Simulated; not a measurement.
# Pb2Ta2P2, HSE06: a self-consistent calculation at fixed positions

Program: an electronic-structure code (development build), plane waves with its own PAW datasets. The cell is a known structure type with other elements put in, at an estimated volume. It was generated, and needn't be a real material.

## Input

Lengths are in Å, energies in eV and positions fractional. Keys for the starting density, mixing and convergence are left out.

```yaml
crystal:
  lattice:
    - [4.416035, 0.0, 0.0]
    - [0.0, 4.416035, 0.0]
    - [0.0, 0.0, 7.364535]
  atoms:
    - { symbol: Pb, position: [0.0, 0.0, 0.0] }
    - { symbol: Pb, position: [0.5, 0.5, 0.0] }
    - { symbol: Ta, position: [0.5, 0.0, 0.659] }
    - { symbol: Ta, position: [0.0, 0.5, 0.341] }
    - { symbol: P, position: [0.5, 0.0, 0.219] }
    - { symbol: P, position: [0.0, 0.5, 0.781] }
kpoints:
  mp_grid: { grid: [2, 2, 1], shift: [0, 0, 0] }
magnetization:
  spin_polarized: false
scf:
  occupations: { method: fermi_dirac, width: 0.1079 }
hamiltonian:
  pseudopotentials: { kind: paw }
  xc: hse06
basis:
  ecutwfc: 420
```

## Result

The hybrid ran on the mesh above. Its free energy and density were then corrected to a 4×4×3 mesh, by adding the change that a PBE run showed between the two meshes.

- Free energy: -45188.1577 eV per cell, -7531.3596 eV per atom (its zero depends on the PAW datasets)
- Valence electrons: 64
- k-points at the start of the run: 3
- Spin: not polarised

Electrons near each atom are the smooth valence density's integral over a sphere (radii in Å: Pb 1.40, Ta 1.40, P 1.39). The spheres may overlap, only waves up to 11 Å⁻¹ are summed, and the values aren't ionic charges.

| Atom | Electrons |
|---|---|
| Pb 1 | 12.21 |
| Pb 2 | 12.21 |
| Ta 3 | 10.55 |
| Ta 4 | 10.55 |
| P 5 | 4.36 |
| P 6 | 4.36 |

Long-wave Fourier components of the smooth valence density, as its integral over the cell times exp(-iG·r), in electrons:

| h k l | d, Å | Re | Im |
|---|---|---|---|
| 0 0 1 | 7.364 | 14.1 | 0.00 |
| 0 1 1 | 3.787 | 0.00 | 8.44 |
| 0 1 -1 | 3.787 | 0.00 | -8.44 |
| 1 0 1 | 3.787 | 0.00 | -8.44 |
| 1 0 -1 | 3.787 | 0.00 | 8.44 |
| 0 0 2 | 3.682 | 6.87 | 0.00 |
| 1 1 0 | 3.123 | -1.58 | 0.00 |
| 1 -1 0 | 3.123 | -1.58 | 0.00 |
| 1 1 1 | 2.875 | 20.1 | 0.00 |
| 1 1 -1 | 2.875 | 20.1 | 0.00 |
| 1 -1 1 | 2.875 | 20.1 | 0.00 |
| 1 -1 -1 | 2.875 | 20.1 | 0.00 |
| 0 1 2 | 2.828 | 0.00 | -11.8 |
| 0 1 -2 | 2.828 | 0.00 | 11.8 |

This state isn't known to be the ground state.
